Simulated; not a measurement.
# KBrO3, a composed functional: a self-consistent calculation at fixed positions

Program: an electronic-structure code (development build), plane waves with its own PAW datasets. The cell is strained, with displaced atoms. It was generated, and needn't be a real material.

## Input

Lengths are in Å, energies in eV and positions fractional. Keys for the starting density, mixing and convergence are left out.

```yaml
crystal:
  lattice:
    - [2.950978, 1.701849, 2.668731]
    - [-2.9475, 1.704292, 2.663332]
    - [0.003854, -3.394313, 2.658482]
  atoms:
    - { symbol: K, position: [0.991038, 0.002421, 0.002849] }
    - { symbol: Br, position: [0.476003, 0.488645, 0.497742] }
    - { symbol: O, position: [0.544249, 0.114978, 0.547919] }
    - { symbol: O, position: [0.549667, 0.546362, 0.116683] }
    - { symbol: O, position: [0.128839, 0.54713, 0.548728] }
kpoints:
  mp_grid: { grid: [4, 4, 4], shift: [0.0, 0.0, 0.5] }
magnetization:
  spin_polarized: false
scf:
  occupations: { method: fermi_dirac, width: 0.0289 }
  lower_state_search: "off"
hamiltonian:
  pseudopotentials: { kind: paw }
  xc: { exchange: { rpbe: 0.16, b88: 0.84 }, correlation: lyp }
basis:
  ecutwfc: 420
```

## Result

- Free energy: -6040.0906 eV per cell, -1208.0181 eV per atom (its zero depends on the PAW datasets)
- Energy extrapolated to zero smearing: -6040.0906 eV per cell
- Valence electrons: 34
- k-points at the start of the run: 32
- Spin: not polarised

Electrons near each atom are the smooth valence density's integral over a sphere (radii in Å: K 1.40, Br 1.40, O 0.95). The spheres may overlap, only waves up to 11 Å⁻¹ are summed, and the values aren't ionic charges.

| Atom | Electrons |
|---|---|
| K 1 | 7.83 |
| Br 2 | 9.13 |
| O 3 | 5.81 |
| O 4 | 5.78 |
| O 5 | 5.96 |

Long-wave Fourier components of the smooth valence density, as the integral over the cell of the density times exp(-iG·r), in electrons:

| h k l | d, Å | Re | Im |
|---|---|---|---|
| 1 0 0 | 4.307 | -4.03 | -0.90 |
| 0 1 0 | 4.303 | -3.67 | -0.77 |
| 0 0 1 | 4.292 | -3.66 | -0.51 |
| 1 1 0 | 3.149 | 7.13 | 6.13 |
| 1 0 1 | 3.147 | 7.43 | 6.19 |
| 0 1 1 | 3.141 | 6.91 | 5.28 |
| 1 -1 0 | 2.949 | 3.86 | 0.71 |
| 0 1 -1 | 2.946 | 3.69 | 0.11 |
| 1 0 -1 | 2.943 | 3.77 | 1.11 |
| 1 1 1 | 2.663 | 5.32 | -12.3 |
| 1 -1 1 | 2.433 | 11.6 | -4.73 |
| 1 1 -1 | 2.430 | 11.8 | -4.73 |
| 1 -1 -1 | 2.429 | 11.8 | 4.49 |
| 2 0 0 | 2.154 | 9.66 | -6.54 |

This state isn't known to be the ground state.
